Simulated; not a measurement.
# Ba2FeCrO6, PBE: a self-consistent calculation at fixed positions

Program: an electronic-structure code (development build), plane waves with its own PAW datasets. The cell is a known structure type with other elements put in, then strained and with its atoms displaced. It was generated, and needn't be a real material.

## Input

Lengths are in Å, energies in eV and positions fractional. Keys for the starting density, mixing and convergence are left out.

```yaml
crystal:
  lattice:
    - [0.095725, 4.012695, 4.26905]
    - [4.013304, 0.107748, 4.257027]
    - [4.029022, 4.01639, 0.09203]
  atoms:
    - { symbol: Ba, position: [0.251355, 0.259071, 0.251116] }
    - { symbol: Ba, position: [0.754148, 0.742835, 0.751748] }
    - { symbol: Fe, position: [0.495475, 0.500602, 0.502359] }
    - { symbol: Cr, position: [0.004557, 0.999971, 0.992466] }
    - { symbol: O, position: [0.766001, 0.249429, 0.232049] }
    - { symbol: O, position: [0.24219, 0.745117, 0.241079] }
    - { symbol: O, position: [0.248149, 0.752227, 0.759335] }
    - { symbol: O, position: [0.750638, 0.241799, 0.765233] }
    - { symbol: O, position: [0.253907, 0.231974, 0.747216] }
    - { symbol: O, position: [0.760894, 0.745686, 0.240942] }
kpoints:
  mp_grid: { grid: [4, 4, 4], shift: [0.0, 0.0, 0.5] }
magnetization:
  spin_polarized: false
scf:
  occupations: { method: fermi_dirac }
  lower_state_search: "off"
hamiltonian:
  pseudopotentials: { kind: paw }
  xc: pbe
basis:
  ecutwfc: 420
```

## Result

- Free energy: -23166.5303 eV per cell, -2316.6530 eV per atom (its zero depends on the PAW datasets)
- Energy extrapolated to zero smearing: -23166.3918 eV per cell
- Valence electrons: 86
- k-points at the start of the run: 32
- Spin: not polarised

Electrons near each atom are the smooth valence density's integral over a sphere (radii in Å: Ba 1.40, Fe 1.40, Cr 1.40, O 0.95). The spheres may overlap, only waves up to 11 Å⁻¹ are summed, and the values aren't ionic charges.

| Atom | Electrons |
|---|---|
| Ba 1 | 7.41 |
| Ba 2 | 7.40 |
| Fe 3 | 15.68 |
| Cr 4 | 14.17 |
| O 5 | 5.59 |
| O 6 | 5.61 |
| O 7 | 5.61 |
| O 8 | 5.61 |
| O 9 | 5.59 |
| O 10 | 5.57 |

Long-wave Fourier components of the smooth valence density, as its integral over the cell times exp(-iG·r), in electrons:

| h k l | d, Å | Re | Im |
|---|---|---|---|
| 1 1 1 | 4.785 | 0.27 | 0.13 |
| 0 0 1 | 4.647 | -0.18 | 0.72 |
| 1 0 0 | 4.634 | -0.91 | -0.72 |
| 0 1 0 | 4.616 | -2.09 | 0.10 |
| 1 1 0 | 4.215 | 23.2 | 0.17 |
| 0 1 1 | 3.972 | 23.3 | 1.52 |
| 1 0 1 | 3.959 | 23.4 | 0.35 |
| 2 1 1 | 2.922 | 17.9 | -1.29 |
| 1 2 1 | 2.918 | 17.8 | -0.18 |
| 1 0 -1 | 2.864 | 17.5 | 1.46 |
| 0 1 -1 | 2.850 | 17.3 | -1.38 |
| 1 1 2 | 2.843 | 17.5 | 0.88 |
| 1 -1 0 | 2.766 | 16.8 | -0.46 |
| 2 2 1 | 2.552 | -2.54 | -0.40 |

This state isn't known to be the ground state.
